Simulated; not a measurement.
# H2O4In2, r2SCAN: a self-consistent calculation at fixed positions

Program: an electronic-structure code (development build), plane waves with its own PAW datasets. The cell is a known structure type with other elements put in, at an estimated volume, with no exact symmetry. It was generated, and needn't be a real material.

## Input

Lengths are in Å, energies in eV and positions fractional. Keys for the starting density, mixing and convergence are left out.

```yaml
crystal:
  lattice:
    - [5.26846393, 0.05826751, -0.00466922]
    - [0.05051369, 4.46277804, 0.01237364]
    - [-0.00290314, 0.00887374, 3.25011576]
  atoms:
    - { symbol: H, position: [0.499549, 0.206202, 0.040686] }
    - { symbol: H, position: [0.028008, 0.753272, 0.489798] }
    - { symbol: O, position: [0.599797, 0.013406, 0.023487] }
    - { symbol: O, position: [0.120904, 0.984318, 0.478939] }
    - { symbol: O, position: [0.35797, 0.475808, 0.996208] }
    - { symbol: O, position: [0.877063, 0.505668, 0.533027] }
    - { symbol: In, position: [0.006675, 0.28266, 0.021649] }
    - { symbol: In, position: [0.495717, 0.756001, 0.521456] }
kpoints:
  mp_grid: { grid: [4, 4, 6], shift: [0.0, 0.5, 0.5] }
magnetization:
  spin_polarized: false
scf:
  occupations: { method: fermi_dirac }
  lower_state_search: "off"
hamiltonian:
  pseudopotentials: { kind: paw }
  xc: r2scan
basis:
  ecutwfc: 500
```

## Result

- Free energy: -13531.1326 eV per cell, -1691.3916 eV per atom (its zero depends on the PAW datasets)
- Energy extrapolated to zero smearing: -13531.1326 eV per cell
- Valence electrons: 52
- k-points at the start of the run: 48
- Spin: not polarised

Electrons near each atom are the smooth valence density's integral over a sphere (radii in Å: H 0.66, O 0.95, In 1.40). The spheres may overlap, only waves up to 11 Å⁻¹ are summed, and the values aren't ionic charges.

| Atom | Electrons |
|---|---|
| H 1 | 1.05 |
| H 2 | 0.79 |
| O 3 | 5.95 |
| O 4 | 5.84 |
| O 5 | 5.79 |
| O 6 | 5.83 |
| In 7 | 11.88 |
| In 8 | 11.68 |

Long-wave Fourier components of the smooth valence density, as the integral over the cell of the density times exp(-iG·r), in electrons:

| h k l | d, Å | Re | Im |
|---|---|---|---|
| 1 0 0 | 5.268 | 0.00 | -1.91 |
| 0 1 0 | 4.462 | -1.43 | -0.33 |
| 1 1 0 | 3.443 | -3.14 | -14.2 |
| 1 -1 0 | 3.368 | -2.87 | 13.8 |
| 0 0 1 | 3.250 | 0.10 | -0.41 |
| 1 0 -1 | 2.768 | 1.28 | 0.20 |
| 1 0 1 | 2.764 | 0.12 | -2.04 |
| 0 1 1 | 2.634 | -3.39 | -17.5 |
| 2 0 0 | 2.634 | 15.0 | -0.19 |
| 0 1 -1 | 2.620 | 0.35 | -13.6 |
| 1 1 1 | 2.367 | -2.08 | 10.3 |
| 1 1 -1 | 2.360 | -3.34 | 10.9 |
| 1 -1 -1 | 2.345 | -1.24 | 9.99 |
| 1 -1 1 | 2.332 | -0.64 | 9.56 |

This state isn't known to be the ground state.
